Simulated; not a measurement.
# Ge4Mg4Ba2, r2SCAN: a self-consistent calculation at fixed positions

Program: an electronic-structure code (development build), plane waves with its own PAW datasets. The cell is a known structure type with other elements put in, at an estimated volume. It was generated, and needn't be a real material.

## Input

Lengths are in Å, energies in eV and positions fractional. Keys for the starting density, mixing and convergence are left out.

```yaml
crystal:
  lattice:
    - [4.696455, 0.0, 0.0]
    - [0.0, 4.696455, 0.0]
    - [0.0, 0.0, 11.374813]
  atoms:
    - { symbol: Ge, position: [0.0, 0.5, 0.867] }
    - { symbol: Ge, position: [0.5, 0.0, 0.133] }
    - { symbol: Mg, position: [0.0, 0.0, 0.0] }
    - { symbol: Mg, position: [0.5, 0.5, 0.0] }
    - { symbol: Mg, position: [0.0, 0.5, 0.631] }
    - { symbol: Mg, position: [0.5, 0.0, 0.369] }
    - { symbol: Ba, position: [0.0, 0.5, 0.253] }
    - { symbol: Ba, position: [0.5, 0.0, 0.747] }
    - { symbol: Ge, position: [0.0, 0.0, 0.5] }
    - { symbol: Ge, position: [0.5, 0.5, 0.5] }
kpoints:
  mp_grid: { grid: [4, 4, 2], shift: [0.5, 0.5, 0.5] }
magnetization:
  spin_polarized: false
scf:
  occupations: { method: fermi_dirac, width: 0.0163 }
  lower_state_search: "off"
hamiltonian:
  pseudopotentials: { kind: paw }
  xc: r2scan
basis:
  ecutwfc: 500
```

## Result

- Free energy: -36851.2860 eV per cell, -3685.1286 eV per atom (its zero depends on the PAW datasets)
- Energy extrapolated to zero smearing: -36851.2784 eV per cell
- Valence electrons: 116
- k-points at the start of the run: 3
- Spin: not polarised

Electrons near each atom are the smooth valence density's integral over a sphere (radii in Å: Ge 1.40, Mg 1.40, Ba 1.40). The spheres may overlap, only waves up to 11 Å⁻¹ are summed, and the values aren't ionic charges.

| Atom | Electrons |
|---|---|
| Ge 1 | 13.03 |
| Ge 2 | 13.03 |
| Mg 3 | 8.91 |
| Mg 4 | 8.91 |
| Mg 5 | 9.01 |
| Mg 6 | 9.01 |
| Ba 7 | 7.40 |
| Ba 8 | 7.40 |
| Ge 9 | 12.83 |
| Ge 10 | 12.83 |

Long-wave Fourier components of the smooth valence density, as the integral over the cell of the density times exp(-iG·r), in electrons:

| h k l | d, Å | Re | Im |
|---|---|---|---|
| 0 0 1 | 11.375 | -3.05 | 0.00 |
| 0 0 2 | 5.687 | 24.5 | 0.00 |
| 0 1 1 | 4.341 | 0.00 | -18.0 |
| 0 1 -1 | 4.341 | 0.00 | 18.0 |
| 1 0 1 | 4.341 | 0.00 | 18.0 |
| 1 0 -1 | 4.341 | 0.00 | -18.0 |
| 0 0 3 | 3.792 | -11.2 | 0.00 |
| 0 1 2 | 3.621 | 0.00 | -6.62 |
| 0 1 -2 | 3.621 | 0.00 | 6.62 |
| 1 0 2 | 3.621 | 0.00 | 6.62 |
| 1 0 -2 | 3.621 | 0.00 | -6.62 |
| 1 1 0 | 3.321 | -8.00 | 0.00 |
| 1 -1 0 | 3.321 | -8.00 | 0.00 |
| 1 1 1 | 3.188 | -9.08 | 0.00 |

This state isn't known to be the ground state.
